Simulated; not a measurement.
# Sr2F2Zn2P2, r2SCAN: a self-consistent calculation at fixed positions

Program: an electronic-structure code (development build), plane waves with its own PAW datasets. The cell is a known structure type with other elements put in, at an estimated volume, with no exact symmetry. It was generated, and needn't be a real material.

## Input

Lengths are in Å, energies in eV and positions fractional. Keys for the starting density, mixing and convergence are left out.

```yaml
crystal:
  lattice:
    - [4.16486338, 0.05860516, -0.03284632]
    - [0.05860516, 4.07626929, 0.0244537]
    - [-0.07341858, 0.05465948, 8.91166421]
  atoms:
    - { symbol: Sr, position: [0.242471, 0.242661, 0.351989] }
    - { symbol: Sr, position: [0.75128, 0.748559, 0.658711] }
    - { symbol: F, position: [0.250197, 0.758844, 0.500735] }
    - { symbol: F, position: [0.749198, 0.243075, 0.498031] }
    - { symbol: Zn, position: [0.250784, 0.754247, 0.997519] }
    - { symbol: Zn, position: [0.741517, 0.257818, 0.999252] }
    - { symbol: P, position: [0.748572, 0.744913, 0.162565] }
    - { symbol: P, position: [0.24222, 0.264618, 0.834355] }
kpoints:
  mp_grid: { grid: [4, 5, 2], shift: [0.0, 0.0, 0.0] }
magnetization:
  spin_polarized: false
scf:
  occupations: { method: fermi_dirac }
  lower_state_search: "off"
hamiltonian:
  pseudopotentials: { kind: paw }
  xc: r2scan
basis:
  ecutwfc: 500
```

## Result

- Free energy: -16910.3704 eV per cell, -2113.7963 eV per atom (its zero depends on the PAW datasets)
- Energy extrapolated to zero smearing: -16910.3700 eV per cell
- Valence electrons: 68
- k-points at the start of the run: 22
- Spin: not polarised

Electrons near each atom are the smooth valence density's integral over a sphere (radii in Å: Sr 1.40, F 0.96, Zn 1.40, P 1.39). The spheres may overlap, only waves up to 11 Å⁻¹ are summed, and the values aren't ionic charges.

| Atom | Electrons |
|---|---|
| Sr 1 | 8.04 |
| Sr 2 | 8.01 |
| F 3 | 6.76 |
| F 4 | 6.76 |
| Zn 5 | 11.28 |
| Zn 6 | 11.28 |
| P 7 | 4.57 |
| P 8 | 4.59 |

Long-wave Fourier components of the smooth valence density, as its integral over the cell times exp(-iG·r), in electrons:

| h k l | d, Å | Re | Im |
|---|---|---|---|
| 0 0 1 | 8.910 | 3.63 | 0.56 |
| 0 0 2 | 4.455 | 24.9 | 0.76 |
| 1 0 0 | 4.163 | -0.13 | -0.01 |
| 0 1 0 | 4.075 | 0.25 | 0.01 |
| 1 0 -1 | 3.796 | 3.95 | 0.41 |
| 1 0 1 | 3.748 | -5.21 | 0.32 |
| 0 1 1 | 3.723 | -6.11 | -0.02 |
| 0 1 -1 | 3.688 | 3.86 | 0.78 |
| 1 0 -2 | 3.067 | -12.9 | -0.81 |
| 0 1 2 | 3.026 | 12.5 | -0.37 |
| 1 0 2 | 3.017 | 11.3 | -0.26 |
| 0 1 -2 | 2.988 | -11.4 | -0.67 |
| 0 0 3 | 2.970 | 11.1 | -0.63 |
| 1 1 0 | 2.955 | 15.1 | -0.70 |

This state isn't known to be the ground state.
